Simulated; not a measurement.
# Eu2Ag8Sb4, PBE: a self-consistent calculation at fixed positions

Program: an electronic-structure code (development build), plane waves with its own PAW datasets. The cell is strained, with displaced atoms. It was generated, and needn't be a real material.

## Input

Lengths are in Å, energies in eV and positions fractional. Keys for the starting density, mixing and convergence are left out.

```yaml
crystal:
  lattice:
    - [6.995983, 4.075852, -0.051791]
    - [-2.337177, 4.084828, 0.019653]
    - [-0.059641, -2.718118, 8.112885]
  atoms:
    - { symbol: Eu, position: [0.984745, 0.965507, 0.976257] }
    - { symbol: Eu, position: [0.470985, 0.50752, 0.984188] }
    - { symbol: Ag, position: [0.070604, 0.231199, 0.457557] }
    - { symbol: Ag, position: [0.553935, 0.761265, 0.407521] }
    - { symbol: Ag, position: [0.425941, 0.345809, 0.607575] }
    - { symbol: Ag, position: [0.957613, 0.796489, 0.579956] }
    - { symbol: Ag, position: [0.201884, 0.589924, 0.295914] }
    - { symbol: Ag, position: [0.721677, 0.188264, 0.298941] }
    - { symbol: Ag, position: [0.291517, 0.865427, 0.683165] }
    - { symbol: Ag, position: [0.746767, 0.417052, 0.717414] }
    - { symbol: Sb, position: [0.14408, 0.375779, 0.78116] }
    - { symbol: Sb, position: [0.655807, 0.910234, 0.771228] }
    - { symbol: Sb, position: [0.380395, 0.068216, 0.196341] }
    - { symbol: Sb, position: [0.889638, 0.663303, 0.231902] }
kpoints:
  mp_grid: { grid: [3, 4, 3], shift: [0.0, 0.0, 0.0] }
magnetization:
  spin_polarized: false
scf:
  occupations: { method: fermi_dirac }
  lower_state_search: "off"
hamiltonian:
  pseudopotentials: { kind: paw }
  xc: pbe
basis:
  ecutwfc: 420
```

## Result

- Free energy: -104183.9982 eV per cell, -7441.7142 eV per atom (its zero depends on the PAW datasets)
- Energy extrapolated to zero smearing: -104183.0923 eV per cell
- Valence electrons: 246
- k-points at the start of the run: 19
- Spin: not polarised

Electrons near each atom are the smooth valence density's integral over a sphere (radii in Å: Eu 1.40, Ag 1.40, Sb 1.40). The spheres may overlap, only waves up to 11 Å⁻¹ are summed, and the values aren't ionic charges.

| Atom | Electrons |
|---|---|
| Eu 1 | 14.79 |
| Eu 2 | 14.82 |
| Ag 3 | 18.13 |
| Ag 4 | 18.01 |
| Ag 5 | 18.15 |
| Ag 6 | 18.10 |
| Ag 7 | 18.14 |
| Ag 8 | 18.07 |
| Ag 9 | 18.18 |
| Ag 10 | 18.30 |
| Sb 11 | 13.29 |
| Sb 12 | 13.36 |
| Sb 13 | 13.19 |
| Sb 14 | 13.23 |

Long-wave Fourier components of the smooth valence density, as its integral over the cell times exp(-iG·r), in electrons:

| h k l | d, Å | Re | Im |
|---|---|---|---|
| 0 0 1 | 8.113 | -41.9 | 9.17 |
| 1 0 0 | 7.970 | -0.73 | -5.24 |
| 1 0 -1 | 6.265 | -5.80 | 6.13 |
| 1 0 1 | 5.242 | -2.00 | 0.67 |
| 0 1 0 | 4.530 | -6.11 | 6.51 |
| 0 1 -1 | 4.510 | -0.26 | 2.79 |
| 0 0 2 | 4.057 | -35.0 | -2.48 |
| 1 1 -1 | 4.026 | 1.21 | -0.67 |
| 1 -1 0 | 4.008 | 8.19 | 2.29 |
| 2 0 0 | 3.985 | 7.46 | -0.73 |
| 1 0 -2 | 3.904 | 21.5 | -13.5 |
| 1 1 0 | 3.872 | 5.81 | 10.0 |
| 2 0 -1 | 3.856 | -0.73 | 16.5 |
| 1 -1 1 | 3.831 | 19.7 | 13.7 |

This state isn't known to be the ground state.
